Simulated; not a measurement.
# O8As2Sc2, r2SCAN: a self-consistent calculation at fixed positions

Program: an electronic-structure code (development build), plane waves with its own PAW datasets. The cell is a known structure type with other elements put in, at an estimated volume. It was generated, and needn't be a real material.

## Input

Lengths are in Å, energies in eV and positions fractional. Keys for the starting density, mixing and convergence are left out.

```yaml
crystal:
  lattice:
    - [-3.386778, 3.386778, 2.984154]
    - [3.386778, -3.386778, 2.984154]
    - [3.386778, 3.386778, -2.984154]
  atoms:
    - { symbol: O, position: [0.539, 0.345, 0.194] }
    - { symbol: O, position: [0.095, 0.401, 0.306] }
    - { symbol: O, position: [0.151, 0.345, 0.806] }
    - { symbol: O, position: [0.095, 0.789, 0.694] }
    - { symbol: O, position: [0.211, 0.905, 0.306] }
    - { symbol: O, position: [0.655, 0.461, 0.806] }
    - { symbol: O, position: [0.599, 0.905, 0.694] }
    - { symbol: O, position: [0.655, 0.849, 0.194] }
    - { symbol: As, position: [0.5, 0.5, 0.0] }
    - { symbol: As, position: [0.25, 0.75, 0.5] }
    - { symbol: Sc, position: [0.0, 0.0, 0.0] }
    - { symbol: Sc, position: [0.75, 0.25, 0.5] }
kpoints:
  mp_grid: { grid: [4, 4, 4], shift: [0.5, 0.5, 0.5] }
magnetization:
  spin_polarized: false
scf:
  occupations: { method: fermi_dirac, width: 0.0705 }
  lower_state_search: "off"
hamiltonian:
  pseudopotentials: { kind: paw }
  xc: r2scan
basis:
  ecutwfc: 500
```

## Result

- Free energy: -18565.9948 eV per cell, -1547.1662 eV per atom (its zero depends on the PAW datasets)
- Energy extrapolated to zero smearing: -18565.9948 eV per cell
- Valence electrons: 100
- k-points at the start of the run: 11
- Spin: not polarised

Electrons near each atom are the smooth valence density's integral over a sphere (radii in Å: O 0.95, As 1.40, Sc 1.40). The spheres may overlap, only waves up to 11 Å⁻¹ are summed, and the values aren't ionic charges.

| Atom | Electrons |
|---|---|
| O 1 | 5.94 |
| O 2 | 5.94 |
| O 3 | 5.94 |
| O 4 | 5.94 |
| O 5 | 5.94 |
| O 6 | 5.94 |
| O 7 | 5.94 |
| O 8 | 5.94 |
| As 9 | 18.20 |
| As 10 | 18.20 |
| Sc 11 | 9.51 |
| Sc 12 | 9.51 |

Long-wave Fourier components of the smooth valence density, as its integral over the cell times exp(-iG·r), in electrons:

| h k l | d, Å | Re | Im |
|---|---|---|---|
| 0 1 0 | 4.478 | -6.16 | 6.16 |
| 0 1 -1 | 4.478 | -6.16 | -6.16 |
| 1 0 0 | 4.478 | -6.16 | -6.16 |
| 1 0 -1 | 4.478 | -6.16 | 6.16 |
| 1 -1 1 | 3.387 | 38.8 | 0.00 |
| 1 -1 -1 | 3.387 | 38.8 | 0.00 |
| 0 1 1 | 2.701 | -9.24 | -9.24 |
| 0 1 -2 | 2.701 | -9.24 | 9.24 |
| 1 0 1 | 2.701 | -9.24 | 9.24 |
| 1 0 -2 | 2.701 | -9.24 | -9.24 |
| 1 -2 1 | 2.701 | -9.24 | -9.24 |
| 1 -2 0 | 2.701 | -9.24 | 9.24 |
| 2 -1 0 | 2.701 | -9.24 | 9.24 |
| 2 -1 -1 | 2.701 | -9.24 | -9.24 |

This state isn't known to be the ground state.
